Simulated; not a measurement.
# PdS, PBE +U: a self-consistent calculation at fixed positions

Program: an electronic-structure code (development build), plane waves with its own PAW datasets. The cell is a known structure type with other elements put in, at an estimated volume. It was generated, and needn't be a real material.

## Input

Lengths are in Å, energies in eV and positions fractional. Keys for the starting density, mixing and convergence are left out.

```yaml
crystal:
  lattice:
    - [0.0, 2.90296388, 2.90296388]
    - [2.90296388, 0.0, 2.90296388]
    - [2.90296388, 2.90296388, 0.0]
  atoms:
    - { symbol: Pd, position: [0.0, 0.0, 0.0], spin: 2.0 }
    - { symbol: S, position: [0.25, 0.25, 0.25] }
kpoints:
  mp_grid: { grid: [5, 5, 5], shift: [0.0, 0.0, 0.0] }
magnetization:
  spin_polarized: true
scf:
  occupations: { method: fermi_dirac }
hamiltonian:
  pseudopotentials: { kind: paw }
  xc: pbe
  hubbard:
    projectors: all-electron-ortho-atomic
    sites: [{ species: Pd, l: d, u_eff: 1.98 }]
basis:
  ecutwfc: 420
```

## Result

- Free energy: -7873.9461 eV per cell, -3936.9731 eV per atom (its zero depends on the PAW datasets)
- Energy extrapolated to zero smearing: -7873.8964 eV per cell
- Valence electrons: 24
- k-points at the start of the run: 10
- Spin: collinear, with every site's spin moment under 0.01 μB

Electrons near each atom are the smooth valence density's integral over a sphere (radii in Å: Pd 1.40, S 1.32). The spheres may overlap, only waves up to 11 Å⁻¹ are summed, and the values aren't ionic charges.

| Atom | Electrons |
|---|---|
| Pd 1 | 17.10 |
| S 2 | 5.14 |

Eigenvalues of the Hubbard occupation matrices (spin up; spin down):

- Pd 1 4d: 0.87 0.87 0.87 0.97 0.97; 0.87 0.87 0.87 0.97 0.97

Long-wave Fourier components of the smooth valence density, as its integral over the cell times exp(-iG·r), in electrons:

| h k l | d, Å | Re | Im |
|---|---|---|---|
| 0 1 0 | 3.352 | 12.5 | -3.00 |
| 1 0 0 | 3.352 | 12.5 | -3.00 |
| 0 0 1 | 3.352 | 12.5 | -3.00 |
| 1 1 1 | 3.352 | 12.5 | 3.00 |
| 0 1 1 | 2.903 | 8.94 | 0.00 |
| 1 0 1 | 2.903 | 8.94 | 0.00 |
| 1 1 0 | 2.903 | 8.94 | 0.00 |
| 1 -1 0 | 2.053 | 8.60 | 0.00 |
| 0 1 -1 | 2.053 | 8.60 | 0.00 |
| 1 0 -1 | 2.053 | 8.60 | 0.00 |
| 1 2 1 | 2.053 | 8.60 | 0.00 |
| 2 1 1 | 2.053 | 8.60 | 0.00 |
| 1 1 2 | 2.053 | 8.60 | 0.00 |
| 0 1 2 | 1.751 | 5.92 | 0.31 |

This state isn't known to be the ground state.
